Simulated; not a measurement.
# RbAuN3O6, a composed functional: a self-consistent calculation at fixed positions

Program: an electronic-structure code (development build), plane waves with its own PAW datasets. The cell is a known structure type with other elements put in, at an estimated volume. It was generated, and needn't be a real material.

## Input

Lengths are in Å, energies in eV and positions fractional. Keys for the starting density, mixing and convergence are left out.

```yaml
crystal:
  lattice:
    - [5.404355, 0.0, 0.0]
    - [0.0, 5.404355, 0.0]
    - [0.0, 0.0, 5.404355]
  atoms:
    - { symbol: Rb, position: [0.0, 0.0, 0.0] }
    - { symbol: Au, position: [0.5, 0.5, 0.5] }
    - { symbol: "N", position: [0.0, 0.5, 0.5] }
    - { symbol: "N", position: [0.5, 0.0, 0.5] }
    - { symbol: "N", position: [0.5, 0.5, 0.0] }
    - { symbol: O, position: [0.0, 0.24, 0.5] }
    - { symbol: O, position: [0.0, 0.76, 0.5] }
    - { symbol: O, position: [0.5, 0.0, 0.24] }
    - { symbol: O, position: [0.5, 0.0, 0.76] }
    - { symbol: O, position: [0.24, 0.5, 0.0] }
    - { symbol: O, position: [0.76, 0.5, 0.0] }
kpoints:
  mp_grid: { grid: [4, 4, 4], shift: [0.5, 0.5, 0.5] }
magnetization:
  spin_polarized: false
scf:
  occupations: { method: gaussian, width: 0.2654 }
  lower_state_search: "off"
hamiltonian:
  pseudopotentials: { kind: paw }
  xc: { exchange: r2scan, correlation: pbe }
basis:
  ecutwfc: 500
```

## Result

- Free energy: -20978.0476 eV per cell, -1907.0952 eV per atom (its zero depends on the PAW datasets)
- Energy extrapolated to zero smearing: -20977.8075 eV per cell
- Valence electrons: 79
- k-points at the start of the run: 4
- Spin: not polarised

Electrons near each atom are the smooth valence density's integral over a sphere (radii in Å: Rb 1.40, Au 1.40, N 1.02, O 0.95). The spheres may overlap, only waves up to 11 Å⁻¹ are summed, and the values aren't ionic charges.

| Atom | Electrons |
|---|---|
| Rb 1 | 7.48 |
| Au 2 | 17.56 |
| N 3 | 5.03 |
| N 4 | 5.03 |
| N 5 | 5.03 |
| O 6 | 5.57 |
| O 7 | 5.57 |
| O 8 | 5.57 |
| O 9 | 5.57 |
| O 10 | 5.57 |
| O 11 | 5.57 |

Long-wave Fourier components of the smooth valence density, as its integral over the cell times exp(-iG·r), in electrons:

| h k l | d, Å | Re | Im |
|---|---|---|---|
| 0 0 1 | 5.404 | -12.9 | 0.00 |
| 0 1 0 | 5.404 | -12.9 | 0.00 |
| 1 0 0 | 5.404 | -12.9 | 0.00 |
| 0 1 1 | 3.821 | 5.92 | 0.00 |
| 0 1 -1 | 3.821 | 5.92 | 0.00 |
| 1 0 1 | 3.821 | 5.92 | 0.00 |
| 1 0 -1 | 3.821 | 5.92 | 0.00 |
| 1 1 0 | 3.821 | 5.92 | 0.00 |
| 1 -1 0 | 3.821 | 5.92 | 0.00 |
| 1 1 1 | 3.120 | 0.06 | 0.00 |
| 1 1 -1 | 3.120 | 0.06 | 0.00 |
| 1 -1 1 | 3.120 | 0.06 | 0.00 |
| 1 -1 -1 | 3.120 | 0.06 | 0.00 |
| 0 0 2 | 2.702 | 30.3 | 0.00 |

This state isn't known to be the ground state.
